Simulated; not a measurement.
# O4Zr2, r2SCAN0: a self-consistent calculation at fixed positions

Program: an electronic-structure code (development build), plane waves with its own PAW datasets. The cell is strained, with displaced atoms. It was generated, and needn't be a real material.

## Input

Lengths are in Å, energies in eV and positions fractional. Keys for the starting density, mixing and convergence are left out.

```yaml
crystal:
  lattice:
    - [3.60879415, -0.04739908, 0.01458057]
    - [-0.04739908, 3.42480368, -0.00097288]
    - [0.0210361, -0.00140362, 5.1136398]
  atoms:
    - { symbol: O, position: [0.00689479, 0.51982139, 0.0676898] }
    - { symbol: O, position: [0.99891613, 0.49309163, 0.5234273] }
    - { symbol: O, position: [0.5096719, 0.98859092, 0.45928397] }
    - { symbol: O, position: [0.48202711, 0.002603, 0.91896955] }
    - { symbol: Zr, position: [0.00614006, 0.03528086, 0.98865423] }
    - { symbol: Zr, position: [0.49605804, 0.48394436, 0.51003351] }
kpoints:
  mp_grid: { grid: [3, 3, 2], shift: [0, 0, 0] }
magnetization:
  spin_polarized: false
scf:
  occupations: { method: fermi_dirac }
hamiltonian:
  pseudopotentials: { kind: paw }
  xc: r2scan0
basis:
  ecutwfc: 500
```

## Result

The hybrid ran on the mesh above. Its free energy and density were then corrected to a 5×5×4 mesh, by adding the change that an r2SCAN run showed between the two meshes.

- Free energy: -10661.4954 eV per cell, -1776.9159 eV per atom (its zero depends on the PAW datasets)
- Valence electrons: 48
- k-points at the start of the run: 10
- Spin: not polarised

Electrons near each atom are the smooth valence density's integral over a sphere (radii in Å: O 0.95, Zr 1.40). The spheres may overlap, only waves up to 11 Å⁻¹ are summed, and the values aren't ionic charges.

| Atom | Electrons |
|---|---|
| O 1 | 6.18 |
| O 2 | 6.11 |
| O 3 | 6.24 |
| O 4 | 6.06 |
| Zr 5 | 12.16 |
| Zr 6 | 12.47 |

Long-wave Fourier components of the smooth valence density, as its integral over the cell times exp(-iG·r), in electrons:

| h k l | d, Å | Re | Im |
|---|---|---|---|
| 0 0 1 | 5.114 | -1.05 | 1.05 |
| 1 0 0 | 3.608 | 0.04 | -0.90 |
| 0 1 0 | 3.424 | -0.11 | -1.48 |
| 1 0 1 | 2.959 | 12.0 | -3.21 |
| 1 0 -1 | 2.937 | 11.4 | 1.19 |
| 0 1 -1 | 2.845 | 10.4 | -2.55 |
| 0 1 1 | 2.845 | 11.4 | 1.87 |
| 0 0 2 | 2.557 | 22.5 | 1.31 |
| 1 -1 0 | 2.518 | -6.88 | 0.33 |
| 1 1 0 | 2.451 | -6.91 | -0.56 |
| 1 -1 1 | 2.264 | 0.77 | 0.45 |
| 1 -1 -1 | 2.253 | 0.39 | -0.93 |
| 1 1 1 | 2.215 | 1.04 | -0.39 |
| 1 1 -1 | 2.205 | 0.11 | -1.67 |

This state isn't known to be the ground state.
